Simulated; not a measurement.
# Se6Mo2, r2SCAN: a self-consistent calculation at fixed positions

Program: an electronic-structure code (development build), plane waves with its own PAW datasets. The cell is a known structure type with other elements put in, at an estimated volume. It was generated, and needn't be a real material.

## Input

Lengths are in Å, energies in eV and positions fractional. Keys for the starting density, mixing and convergence are left out.

```yaml
crystal:
  lattice:
    - [3.023641, -5.843186, 0.0]
    - [3.023641, -2.139277, -5.437494]
    - [7.157788, 0.0, 0.0]
  atoms:
    - { symbol: Se, position: [0.38, 0.75, 0.75] }
    - { symbol: Se, position: [0.12, 0.38, 0.75] }
    - { symbol: Se, position: [0.75, 0.12, 0.75] }
    - { symbol: Se, position: [0.62, 0.25, 0.25] }
    - { symbol: Se, position: [0.88, 0.62, 0.25] }
    - { symbol: Se, position: [0.25, 0.88, 0.25] }
    - { symbol: Mo, position: [0.0, 0.0, 0.0] }
    - { symbol: Mo, position: [0.5, 0.5, 0.5] }
kpoints:
  mp_grid: { grid: [4, 4, 3], shift: [0.0, 0.0, 0.0] }
magnetization:
  spin_polarized: false
scf:
  occupations: { method: gaussian, width: 0.0787 }
  lower_state_search: "off"
hamiltonian:
  pseudopotentials: { kind: paw }
  xc: r2scan
basis:
  ecutwfc: 500
```

## Result

- Free energy: -42803.4253 eV per cell, -5350.4282 eV per atom (its zero depends on the PAW datasets)
- Energy extrapolated to zero smearing: -42803.4195 eV per cell
- Valence electrons: 124
- k-points at the start of the run: 17
- Spin: not polarised

Electrons near each atom are the smooth valence density's integral over a sphere (radii in Å: Se 1.40, Mo 1.40). The spheres may overlap, only waves up to 11 Å⁻¹ are summed, and the values aren't ionic charges.

| Atom | Electrons |
|---|---|
| Se 1 | 14.92 |
| Se 2 | 14.92 |
| Se 3 | 14.92 |
| Se 4 | 14.92 |
| Se 5 | 14.92 |
| Se 6 | 14.92 |
| Mo 7 | 12.42 |
| Mo 8 | 12.42 |

Long-wave Fourier components of the smooth valence density, as its integral over the cell times exp(-iG·r), in electrons:

| h k l | d, Å | Re | Im |
|---|---|---|---|
| 1 0 1 | 4.829 | 31.3 | 0.00 |
| 0 1 1 | 4.829 | 31.3 | 0.00 |
| 1 1 0 | 4.829 | 31.3 | 0.00 |
| 1 0 -1 | 3.555 | 8.80 | 0.00 |
| 1 1 2 | 3.555 | 8.79 | 0.00 |
| 0 1 -1 | 3.555 | 8.80 | 0.00 |
| 1 -1 0 | 3.290 | -16.2 | 0.00 |
| 2 1 1 | 3.290 | -16.2 | 0.00 |
| 1 2 1 | 3.290 | -16.2 | 0.00 |
| 0 0 2 | 3.033 | -50.2 | 0.00 |
| 1 2 2 | 2.892 | -51.9 | 0.00 |
| 1 -1 1 | 2.892 | -51.9 | 0.00 |
| 1 -1 -1 | 2.892 | 51.9 | 0.00 |
| 2 1 0 | 2.892 | -51.9 | 0.00 |

This state isn't known to be the ground state.
